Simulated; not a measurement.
# Li2Rb4Sb2O8, r2SCAN: a self-consistent calculation at fixed positions

Program: an electronic-structure code (development build), plane waves with its own PAW datasets. The cell is a known structure type with other elements put in, at an estimated volume. It was generated, and needn't be a real material.

## Input

Lengths are in Å, energies in eV and positions fractional. Keys for the starting density, mixing and convergence are left out.

```yaml
crystal:
  lattice:
    - [5.691801, 0.0, 0.0]
    - [2.8459, -5.743922, 0.0]
    - [0.0, 0.0, -7.837359]
  atoms:
    - { symbol: Li, position: [0.7056, 0.5888, 0.9726] }
    - { symbol: Li, position: [0.2944, 0.4112, 0.4726] }
    - { symbol: Rb, position: [0.1061, 0.7878, 0.20742] }
    - { symbol: Rb, position: [0.8939, 0.2122, 0.70742] }
    - { symbol: Rb, position: [0.43594, 0.12812, 0.05767] }
    - { symbol: Rb, position: [0.56406, 0.87188, 0.55767] }
    - { symbol: Sb, position: [0.1931, 0.6138, 0.7609] }
    - { symbol: Sb, position: [0.8069, 0.3862, 0.2609] }
    - { symbol: O, position: [0.1344, 0.7312, 0.5803] }
    - { symbol: O, position: [0.8656, 0.2688, 0.0803] }
    - { symbol: O, position: [0.3281, 0.3438, 0.7289] }
    - { symbol: O, position: [0.6719, 0.6562, 0.2289] }
    - { symbol: O, position: [0.3799, 0.6866, 0.8606] }
    - { symbol: O, position: [0.6201, 0.3134, 0.3606] }
    - { symbol: O, position: [0.9335, 0.6866, 0.8606] }
    - { symbol: O, position: [0.0665, 0.3134, 0.3606] }
kpoints:
  mp_grid: { grid: [4, 3, 3], shift: [0.0, 0.0, 0.0] }
magnetization:
  spin_polarized: false
scf:
  occupations: { method: fermi_dirac }
  lower_state_search: "off"
hamiltonian:
  pseudopotentials: { kind: paw }
  xc: r2scan
basis:
  ecutwfc: 500
```

## Result

- Free energy: -31052.7387 eV per cell, -1940.7962 eV per atom (its zero depends on the PAW datasets)
- Energy extrapolated to zero smearing: -31052.7387 eV per cell
- Valence electrons: 120
- k-points at the start of the run: 14
- Spin: not polarised

Electrons near each atom are the smooth valence density's integral over a sphere (radii in Å: Li 1.40, Rb 1.40, Sb 1.40, O 0.95). The spheres may overlap, only waves up to 11 Å⁻¹ are summed, and the values aren't ionic charges.

| Atom | Electrons |
|---|---|
| Li 1 | 3.83 |
| Li 2 | 3.83 |
| Rb 3 | 7.49 |
| Rb 4 | 7.49 |
| Rb 5 | 7.48 |
| Rb 6 | 7.48 |
| Sb 7 | 18.75 |
| Sb 8 | 18.75 |
| O 9 | 6.14 |
| O 10 | 6.14 |
| O 11 | 6.14 |
| O 12 | 6.14 |
| O 13 | 6.17 |
| O 14 | 6.17 |
| O 15 | 6.17 |
| O 16 | 6.17 |

Long-wave Fourier components of the smooth valence density, as its integral over the cell times exp(-iG·r), in electrons:

| h k l | d, Å | Re | Im |
|---|---|---|---|
| 0 1 0 | 5.744 | -26.5 | 0.00 |
| 1 0 0 | 5.100 | 9.42 | 0.00 |
| 1 1 0 | 5.100 | 9.42 | 0.00 |
| 0 1 1 | 4.633 | -18.7 | 2.95 |
| 0 1 -1 | 4.633 | 18.7 | 2.95 |
| 1 0 1 | 4.275 | 26.8 | 3.16 |
| 1 0 -1 | 4.275 | -26.8 | 3.16 |
| 1 1 1 | 4.275 | -26.8 | -3.16 |
| 1 1 -1 | 4.275 | 26.8 | -3.16 |
| 0 0 2 | 3.919 | -26.1 | 0.60 |
| 0 1 2 | 3.237 | 19.6 | -13.5 |
| 0 1 -2 | 3.237 | 19.6 | 13.5 |
| 1 -1 0 | 3.177 | -21.5 | 0.00 |
| 1 2 0 | 3.177 | -21.5 | 0.00 |

This state isn't known to be the ground state.
